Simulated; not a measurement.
# Ni2P2Lu, r2SCAN0: a self-consistent calculation at fixed positions

Program: an electronic-structure code (development build), plane waves with its own PAW datasets. The cell is a known structure type with other elements put in, then strained and with its atoms displaced. It was generated, and needn't be a real material.

## Input

Lengths are in Å, energies in eV and positions fractional. Keys for the starting density, mixing and convergence are left out.

```yaml
crystal:
  lattice:
    - [0.115177, 3.852453, 0.052203]
    - [3.872569, 0.115177, -0.062589]
    - [2.070083, 1.920252, -4.604526]
  atoms:
    - { symbol: Ni, position: [0.775073, 0.224567, 0.457435], spin: 2.0 }
    - { symbol: Ni, position: [0.258977, 0.773752, 0.505691], spin: 2.0 }
    - { symbol: P, position: [0.348245, 0.367102, 0.283697] }
    - { symbol: P, position: [0.610005, 0.624543, 0.734881] }
    - { symbol: Lu, position: [0.026458, 0.015007, 0.98534] }
kpoints:
  mp_grid: { grid: [3, 3, 2], shift: [0, 0, 0] }
magnetization:
  spin_polarized: true
scf:
  occupations: { method: fermi_dirac, width: 0.0163 }
hamiltonian:
  pseudopotentials: { kind: paw }
  xc: r2scan0
basis:
  ecutwfc: 500
```

## Result

The hybrid ran on the mesh above. Its free energy and density were then corrected to a 5×5×4 mesh, by adding the change that an r2SCAN run showed between the two meshes.

- Free energy: -27946.0560 eV per cell, -5589.2112 eV per atom (its zero depends on the PAW datasets)
- Valence electrons: 71
- k-points at the start of the run: 10
- Spin: collinear
- Total spin moment of the cell: about 0.1 μB

Electrons near each atom are the smooth valence density's integral over a sphere (radii in Å: Ni 1.38, P 1.39, Lu 1.40). The spheres may overlap, only waves up to 11 Å⁻¹ are summed, and the values aren't ionic charges. The spin moments are the program's own, from other spheres that don't overlap.

| Atom | Electrons | Spin moment, μB |
|---|---|---|
| Ni 1 | 18.63 | 0.05 |
| Ni 2 | 18.65 | 0.08 |
| P 3 | 5.43 | 0.01 |
| P 4 | 5.18 | 0.02 |
| Lu 5 | 22.87 | 0.01 |

Long-wave Fourier components of the smooth valence density, as its integral over the cell times exp(-iG·r), in electrons:

| h k l | d, Å | Re | Im |
|---|---|---|---|
| 0 0 1 | 4.596 | -11.5 | -1.67 |
| 0 1 1 | 3.607 | 6.99 | -1.04 |
| 1 0 0 | 3.585 | 16.8 | -3.73 |
| 0 1 0 | 3.521 | 19.8 | -1.83 |
| 1 0 1 | 3.512 | 18.7 | -1.60 |
| 1 1 1 | 2.813 | -6.46 | -2.82 |
| 1 -1 0 | 2.648 | -6.76 | 1.99 |
| 0 1 2 | 2.442 | 27.2 | 3.73 |
| 1 0 -1 | 2.431 | 11.2 | -2.39 |
| 1 1 2 | 2.403 | 36.3 | 1.72 |
| 1 1 0 | 2.395 | 38.1 | -6.29 |
| 1 0 2 | 2.364 | 10.1 | -0.48 |
| 0 1 -1 | 2.362 | 15.6 | -2.55 |
| 1 -1 -1 | 2.338 | 35.6 | -7.48 |

This state isn't known to be the ground state.
